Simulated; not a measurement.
# Cr3Se4, a composed functional: a self-consistent calculation at fixed positions

Program: an electronic-structure code (development build), plane waves with its own PAW datasets. The cell matches entry 1008921 of the Crystallography Open Database, at 1.003 times its volume per atom.

## Input

Lengths are in Å, energies in eV and positions fractional. Keys for the starting density, mixing and convergence are left out.

```yaml
crystal:
  lattice:
    - [0.0, 3.610841, 0.0]
    - [6.305708, 0.0, 0.0]
    - [-2.96125, 1.805421, -5.868623]
  atoms:
    - { symbol: Cr, position: [0.5, 0.5, 0.0] }
    - { symbol: Cr, position: [0.24, 0.782, 0.52] }
    - { symbol: Cr, position: [0.76, 0.218, 0.48] }
    - { symbol: Se, position: [0.866, 0.47, 0.268] }
    - { symbol: Se, position: [0.134, 0.53, 0.732] }
    - { symbol: Se, position: [0.379, 0.95, 0.242] }
    - { symbol: Se, position: [0.621, 0.05, 0.758] }
kpoints:
  mp_grid: { grid: [5, 3, 3], shift: [0.5, 0.5, 0.0] }
magnetization:
  spin_polarized: false
scf:
  occupations: { method: fermi_dirac }
  lower_state_search: "off"
hamiltonian:
  pseudopotentials: { kind: paw }
  xc: { exchange: r2scan, correlation: pbe }
basis:
  ecutwfc: 500
```

## Result

- Free energy: -32058.2314 eV per cell, -4579.7473 eV per atom (its zero depends on the PAW datasets)
- Energy extrapolated to zero smearing: -32058.0506 eV per cell
- Valence electrons: 106
- k-points at the start of the run: 23
- Spin: not polarised

Electrons near each atom are the smooth valence density's integral over a sphere (radii in Å: Cr 1.40, Se 1.40). The spheres may overlap, only waves up to 11 Å⁻¹ are summed, and the values aren't ionic charges.

| Atom | Electrons |
|---|---|
| Cr 1 | 13.23 |
| Cr 2 | 13.30 |
| Cr 3 | 13.30 |
| Se 4 | 15.16 |
| Se 5 | 15.16 |
| Se 6 | 15.16 |
| Se 7 | 15.16 |

Long-wave Fourier components of the smooth valence density, as its integral over the cell times exp(-iG·r), in electrons:

| h k l | d, Å | Re | Im |
|---|---|---|---|
| 0 0 1 | 5.869 | -13.9 | 0.00 |
| 0 1 0 | 5.630 | -8.15 | 0.00 |
| 0 1 -1 | 5.479 | -12.9 | 0.00 |
| 1 0 0 | 3.451 | -10.2 | 0.00 |
| 1 0 1 | 3.451 | -10.2 | 0.00 |
| 0 1 1 | 3.374 | -9.90 | 0.00 |
| 0 1 -2 | 3.276 | -12.2 | 0.00 |
| 0 2 -1 | 3.151 | 5.27 | 0.00 |
| 1 1 0 | 3.133 | 6.49 | 0.00 |
| 1 -1 1 | 3.133 | 6.49 | 0.00 |
| 0 0 2 | 2.934 | -15.3 | 0.00 |
| 0 2 0 | 2.815 | 28.7 | 0.00 |
| 1 1 1 | 2.783 | -43.2 | 0.00 |
| 1 -1 0 | 2.783 | -43.2 | 0.00 |

This state isn't known to be the ground state.
